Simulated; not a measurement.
# LuGe2Sn2, a composed functional: a self-consistent calculation at fixed positions

Program: an electronic-structure code (development build), plane waves with its own PAW datasets. The cell is a known structure type with other elements put in, then strained and with its atoms displaced. It was generated, and needn't be a real material.

## Input

Lengths are in Å, energies in eV and positions fractional. Keys for the starting density, mixing and convergence are left out.

```yaml
crystal:
  lattice:
    - [2.34522, 3.837322, 0.0103]
    - [-2.31065, 3.817362, 0.00406]
    - [0.01084, 0.014402, 7.69773]
  atoms:
    - { symbol: Lu, position: [0.060052, 0.988593, 0.997017] }
    - { symbol: Ge, position: [0.290535, 0.370333, 0.233007] }
    - { symbol: Ge, position: [0.628202, 0.663197, 0.736703] }
    - { symbol: Sn, position: [0.318021, 0.352345, 0.635204] }
    - { symbol: Sn, position: [0.650792, 0.727305, 0.3378] }
kpoints:
  mp_grid: { grid: [5, 5, 3], shift: [0.5, 0.0, 0.0] }
magnetization:
  spin_polarized: false
scf:
  occupations: { method: gaussian, width: 0.234 }
  lower_state_search: "off"
hamiltonian:
  pseudopotentials: { kind: paw }
  xc: { exchange: b88, correlation: pbe }
basis:
  ecutwfc: 420
```

## Result

- Free energy: -35465.5548 eV per cell, -7093.1110 eV per atom (its zero depends on the PAW datasets)
- Energy extrapolated to zero smearing: -35465.5090 eV per cell
- Valence electrons: 81
- k-points at the start of the run: 38
- Spin: not polarised

Electrons near each atom are the smooth valence density's integral over a sphere (radii in Å: Lu 1.40, Ge 1.40, Sn 1.40). The spheres may overlap, only waves up to 11 Å⁻¹ are summed, and the values aren't ionic charges.

| Atom | Electrons |
|---|---|
| Lu 1 | 22.66 |
| Ge 2 | 12.94 |
| Ge 3 | 12.93 |
| Sn 4 | 12.27 |
| Sn 5 | 12.24 |

Long-wave Fourier components of the smooth valence density, as its integral over the cell times exp(-iG·r), in electrons:

| h k l | d, Å | Re | Im |
|---|---|---|---|
| 0 0 1 | 7.698 | 8.49 | -0.82 |
| 1 0 0 | 3.993 | -2.29 | -11.0 |
| 0 1 0 | 3.962 | -1.28 | 4.72 |
| 0 0 2 | 3.849 | -7.83 | -4.41 |
| 1 1 0 | 3.827 | -1.98 | -5.36 |
| 1 0 1 | 3.551 | 18.1 | -9.64 |
| 1 0 -1 | 3.538 | 27.9 | -4.38 |
| 0 1 -1 | 3.523 | 25.8 | 0.83 |
| 0 1 1 | 3.522 | 19.2 | -1.07 |
| 1 1 1 | 3.432 | 31.0 | -0.25 |
| 1 1 -1 | 3.422 | 15.8 | -11.1 |
| 1 0 2 | 2.777 | 13.2 | -4.49 |
| 1 0 -2 | 2.765 | 38.9 | -6.96 |
| 0 1 -2 | 2.761 | 40.9 | -8.91 |

This state isn't known to be the ground state.
